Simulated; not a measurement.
# Tb4H8Na4, BLYP: a self-consistent calculation at fixed positions

Program: an electronic-structure code (development build), plane waves with its own PAW datasets. The cell is a known structure type with other elements put in, at an estimated volume. It was generated, and needn't be a real material.

## Input

Lengths are in Å, energies in eV and positions fractional. Keys for the starting density, mixing and convergence are left out.

```yaml
crystal:
  lattice:
    - [-0.072066, 6.620437, 3.331007]
    - [4.929358, 0.0, 3.331007]
    - [5.07349, 0.0, -3.331007]
  atoms:
    - { symbol: Tb, position: [0.634, 0.683, 0.067] }
    - { symbol: Tb, position: [0.366, 0.317, 0.933] }
    - { symbol: H, position: [0.114, 0.177, 0.035] }
    - { symbol: H, position: [0.114, 0.709, 0.579] }
    - { symbol: H, position: [0.886, 0.823, 0.965] }
    - { symbol: H, position: [0.886, 0.291, 0.421] }
    - { symbol: Na, position: [0.144, 0.428, 0.322] }
    - { symbol: Na, position: [0.856, 0.572, 0.678] }
    - { symbol: H, position: [0.614, 0.949, 0.255] }
    - { symbol: H, position: [0.614, 0.437, 0.859] }
    - { symbol: H, position: [0.386, 0.051, 0.745] }
    - { symbol: H, position: [0.386, 0.563, 0.141] }
    - { symbol: Tb, position: [0.114, 0.943, 0.807] }
    - { symbol: Tb, position: [0.886, 0.057, 0.193] }
    - { symbol: Na, position: [0.622, 0.189, 0.561] }
    - { symbol: Na, position: [0.378, 0.811, 0.439] }
kpoints:
  mp_grid: { grid: [3, 4, 4], shift: [0.0, 0.5, 0.0] }
magnetization:
  spin_polarized: false
scf:
  occupations: { method: fermi_dirac, width: 0.1046 }
  lower_state_search: "off"
hamiltonian:
  pseudopotentials: { kind: paw }
  xc: blyp
basis:
  ecutwfc: 420
```

## Result

- Free energy: -45930.7449 eV per cell, -2870.6716 eV per atom (its zero depends on the PAW datasets)
- Energy extrapolated to zero smearing: -45929.7563 eV per cell
- Valence electrons: 120
- k-points at the start of the run: 24
- Spin: not polarised

Electrons near each atom are the smooth valence density's integral over a sphere (radii in Å: Tb 1.40, H 0.66, Na 1.40). The spheres may overlap, only waves up to 11 Å⁻¹ are summed, and the values aren't ionic charges.

| Atom | Electrons |
|---|---|
| Tb 1 | 17.02 |
| Tb 2 | 17.02 |
| H 3 | 0.68 |
| H 4 | 0.68 |
| H 5 | 0.68 |
| H 6 | 0.68 |
| Na 7 | 8.40 |
| Na 8 | 8.40 |
| H 9 | 0.69 |
| H 10 | 0.69 |
| H 11 | 0.69 |
| H 12 | 0.69 |
| Tb 13 | 17.01 |
| Tb 14 | 17.01 |
| Na 15 | 8.40 |
| Na 16 | 8.40 |

Long-wave Fourier components of the smooth valence density, as its integral over the cell times exp(-iG·r), in electrons:

| h k l | d, Å | Re | Im |
|---|---|---|---|
| 1 0 0 | 6.620 | 1.28 | 0.00 |
| 0 0 1 | 5.158 | 19.5 | 0.00 |
| 1 0 -1 | 5.158 | -19.5 | 0.00 |
| 0 1 0 | 5.071 | 8.66 | 0.00 |
| 1 1 0 | 5.071 | 8.66 | 0.00 |
| 1 1 1 | 3.990 | -1.18 | 0.00 |
| 1 -1 -1 | 3.990 | 1.18 | 0.00 |
| 1 0 1 | 3.467 | 6.69 | 0.00 |
| 2 0 -1 | 3.467 | -6.69 | 0.00 |
| 1 -1 0 | 3.440 | 20.8 | 0.00 |
| 2 1 0 | 3.440 | 20.8 | 0.00 |
| 2 0 0 | 3.310 | -1.18 | 0.00 |
| 0 1 -1 | 2.976 | -0.69 | 0.00 |
| 2 1 -1 | 2.976 | 0.69 | 0.00 |

This state isn't known to be the ground state.
